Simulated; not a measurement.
# CsHgF3, PBE: a self-consistent calculation at fixed positions

Program: an electronic-structure code (development build), plane waves with its own PAW datasets. The cell is strained, with displaced atoms. It was generated, and needn't be a real material.

## Input

Lengths are in Å, energies in eV and positions fractional. Keys for the starting density, mixing and convergence are left out.

```yaml
crystal:
  lattice:
    - [4.605425, -0.017062, 0.030063]
    - [-0.017062, 4.586186, 0.065496]
    - [0.030063, 0.065496, 4.506641]
  atoms:
    - { symbol: Cs, position: [0.057417, 0.991671, 0.965353] }
    - { symbol: Hg, position: [0.493948, 0.502606, 0.506386] }
    - { symbol: F, position: [0.989624, 0.532984, 0.500215] }
    - { symbol: F, position: [0.478916, 0.996124, 0.47813] }
    - { symbol: F, position: [0.462757, 0.523383, 0.947374] }
kpoints:
  mp_grid: { grid: [4, 4, 4], shift: [0.5, 0.0, 0.0] }
magnetization:
  spin_polarized: false
scf:
  occupations: { method: fermi_dirac }
  lower_state_search: "off"
hamiltonian:
  pseudopotentials: { kind: paw }
  xc: pbe
basis:
  ecutwfc: 420
```

## Result

- Free energy: -21910.3089 eV per cell, -4382.0618 eV per atom (its zero depends on the PAW datasets)
- Energy extrapolated to zero smearing: -21910.3086 eV per cell
- Valence electrons: 50
- k-points at the start of the run: 32
- Spin: not polarised

Electrons near each atom are the smooth valence density's integral over a sphere (radii in Å: Cs 1.40, Hg 1.40, F 0.96). The spheres may overlap, only waves up to 11 Å⁻¹ are summed, and the values aren't ionic charges.

| Atom | Electrons |
|---|---|
| Cs 1 | 6.71 |
| Hg 2 | 18.53 |
| F 3 | 6.66 |
| F 4 | 6.67 |
| F 5 | 6.72 |

Long-wave Fourier components of the smooth valence density, as the integral over the cell of the density times exp(-iG·r), in electrons:

| h k l | d, Å | Re | Im |
|---|---|---|---|
| 1 0 0 | 4.605 | -17.0 | -4.45 |
| 0 1 0 | 4.585 | -16.7 | 2.95 |
| 0 0 1 | 4.505 | -17.3 | 2.97 |
| 1 -1 0 | 3.262 | 10.5 | -0.72 |
| 0 1 1 | 3.261 | 11.0 | -2.96 |
| 1 0 1 | 3.242 | 11.6 | -2.41 |
| 1 1 0 | 3.237 | 10.9 | -0.34 |
| 1 0 -1 | 3.199 | 10.3 | -0.71 |
| 0 1 -1 | 3.168 | 11.2 | 1.84 |
| 1 1 1 | 2.666 | 5.67 | 2.81 |
| 1 -1 -1 | 2.656 | 5.79 | -0.86 |
| 1 -1 1 | 2.628 | 4.70 | 5.33 |
| 1 1 -1 | 2.592 | 5.76 | -3.54 |
| 2 0 0 | 2.303 | 23.6 | 3.68 |

This state isn't known to be the ground state.
